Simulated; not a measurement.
# S2CuSc, a composed functional: a self-consistent calculation at fixed positions

Program: an electronic-structure code (development build), plane waves with its own PAW datasets. The cell matches entry 1527295 of the Crystallography Open Database, at 1.037 times its volume per atom.

## Input

Lengths are in Å, energies in eV and positions fractional. Keys for the starting density, mixing and convergence are left out.

```yaml
crystal:
  lattice:
    - [3.77918047, 0.0, 0.0]
    - [-1.88959024, 3.27286362, 0.0]
    - [0.0, 0.0, 6.1729415]
  atoms:
    - { symbol: S, position: [0.3333, 0.6667, 0.776], spin: 0.0 }
    - { symbol: S, position: [0.6667, 0.3333, 0.2542], spin: 0.0 }
    - { symbol: Cu, position: [0.3333, 0.6667, 0.4126], spin: 1.0 }
    - { symbol: Sc, position: [0.0, 0.0, 0.0], spin: 0.0 }
kpoints:
  mp_grid: { grid: [3, 3, 2], shift: [0, 0, 0] }
magnetization:
  spin_polarized: true
scf:
  occupations: { method: fermi_dirac }
hamiltonian:
  pseudopotentials: { kind: paw }
  xc:
    exchange: pbe
    correlation: pbe
    exx: { coeff: 0.148, omega: 0.261 }
basis:
  ecutwfc: 420
```

## Result

The hybrid ran on the mesh above. Its free energy and density were then corrected to a 6×6×3 mesh, by adding the change that a PBE run showed between the two meshes.

- Free energy: -10570.6556 eV per cell, -2642.6639 eV per atom (its zero depends on the PAW datasets)
- Valence electrons: 42
- k-points at the start of the run: 8
- Spin: collinear, with every site's spin moment under 0.01 μB

Electrons near each atom are the smooth valence density's integral over a sphere (radii in Å: S 1.32, Cu 1.40, Sc 1.40). The spheres may overlap, only waves up to 11 Å⁻¹ are summed, and the values aren't ionic charges.

| Atom | Electrons |
|---|---|
| S 1 | 5.45 |
| S 2 | 5.48 |
| Cu 3 | 18.68 |
| Sc 4 | 9.43 |

Long-wave Fourier components of the smooth valence density, as its integral over the cell times exp(-iG·r), in electrons:

| h k l | d, Å | Re | Im |
|---|---|---|---|
| 0 0 1 | 6.173 | -5.14 | -9.20 |
| 1 -1 0 | 3.273 | -3.97 | 13.1 |
| 0 1 0 | 3.273 | -3.96 | 13.1 |
| 1 0 0 | 3.273 | -3.96 | -13.1 |
| 0 0 2 | 3.087 | 7.72 | 14.2 |
| 1 -1 1 | 2.892 | 14.2 | -6.41 |
| 1 -1 -1 | 2.892 | 9.73 | -13.9 |
| 0 1 1 | 2.892 | 14.2 | -6.42 |
| 0 1 -1 | 2.892 | 9.72 | -13.9 |
| 1 0 1 | 2.892 | 9.72 | 13.9 |
| 1 0 -1 | 2.892 | 14.2 | 6.42 |
| 1 -1 2 | 2.245 | -6.88 | -0.82 |
| 1 -1 -2 | 2.245 | 13.1 | 10.8 |
| 0 1 2 | 2.245 | -6.89 | -0.81 |

This state isn't known to be the ground state.
